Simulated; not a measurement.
# Cu2Ir4S8, PBE: a self-consistent calculation at fixed positions

Program: an electronic-structure code (development build), plane waves with its own PAW datasets. The cell is a slab in vacuum. It was generated, and needn't be a real material.

## Input

Lengths are in Å, energies in eV and positions fractional. Keys for the starting density, mixing and convergence are left out.

```yaml
crystal:
  lattice:
    - [7.012009, 0.0, 0.0]
    - [0.301883, -6.692634, 0.0]
    - [0.0, 0.0, 13.307183]
  atoms:
    - { symbol: Cu, position: [0.943906, 0.050483, 0.045141] }
    - { symbol: Cu, position: [0.452967, 0.051827, 0.243141] }
    - { symbol: Ir, position: [0.934308, 0.299012, 0.330383] }
    - { symbol: Ir, position: [0.692602, 0.569174, 0.132954] }
    - { symbol: Ir, position: [0.922735, 0.801678, 0.317592] }
    - { symbol: Ir, position: [0.197937, 0.582949, 0.135228] }
    - { symbol: S, position: [0.427859, 0.807934, 0.119083] }
    - { symbol: S, position: [0.703031, 0.557184, 0.315197] }
    - { symbol: S, position: [0.445845, 0.315405, 0.125037] }
    - { symbol: S, position: [0.187816, 0.567793, 0.311346] }
    - { symbol: S, position: [0.955941, 0.299384, 0.15584] }
    - { symbol: S, position: [0.704537, 0.043057, 0.333933] }
    - { symbol: S, position: [0.951513, 0.792307, 0.140784] }
    - { symbol: S, position: [0.202203, 0.053224, 0.332132] }
kpoints:
  mp_grid: { grid: [3, 3, 1], shift: [0.0, 0.0, 0.0] }
magnetization:
  spin_polarized: false
scf:
  occupations: { method: fermi_dirac }
  lower_state_search: "off"
hamiltonian:
  pseudopotentials: { kind: paw }
  xc: pbe
basis:
  ecutwfc: 420
```

## Result

- Free energy: -68205.7366 eV per cell, -4871.8383 eV per atom (its zero depends on the PAW datasets)
- Energy extrapolated to zero smearing: -68205.5434 eV per cell
- Valence electrons: 154
- k-points at the start of the run: 5
- Spin: not polarised

Electrons near each atom are the smooth valence density's integral over a sphere (radii in Å: Cu 1.40, Ir 1.40, S 1.32). The spheres may overlap, only waves up to 11 Å⁻¹ are summed, and the values aren't ionic charges.

| Atom | Electrons |
|---|---|
| Cu 1 | 18.45 |
| Cu 2 | 18.96 |
| Ir 3 | 15.97 |
| Ir 4 | 15.89 |
| Ir 5 | 16.18 |
| Ir 6 | 16.19 |
| S 7 | 5.44 |
| S 8 | 5.45 |
| S 9 | 5.28 |
| S 10 | 5.34 |
| S 11 | 5.42 |
| S 12 | 5.63 |
| S 13 | 5.78 |
| S 14 | 5.35 |

Long-wave Fourier components of the smooth valence density, as its integral over the cell times exp(-iG·r), in electrons:

| h k l | d, Å | Re | Im |
|---|---|---|---|
| 0 0 1 | 13.307 | 30.8 | -116 |
| 1 0 0 | 7.005 | 27.2 | 13.0 |
| 0 1 0 | 6.693 | 7.17 | 3.50 |
| 0 0 2 | 6.654 | -38.8 | -20.9 |
| 1 0 1 | 6.199 | 9.13 | -14.3 |
| 1 0 -1 | 6.199 | -5.82 | 11.7 |
| 0 1 1 | 5.979 | 2.14 | 3.38 |
| 0 1 -1 | 5.979 | -5.67 | 6.73 |
| 1 1 0 | 4.952 | 0.80 | 0.80 |
| 1 0 2 | 4.824 | 3.67 | 15.4 |
| 1 0 -2 | 4.824 | 19.5 | -10.8 |
| 1 -1 0 | 4.734 | -0.63 | 0.29 |
| 0 1 2 | 4.718 | 11.8 | 13.1 |
| 0 1 -2 | 4.718 | -8.97 | -17.2 |

This state isn't known to be the ground state.
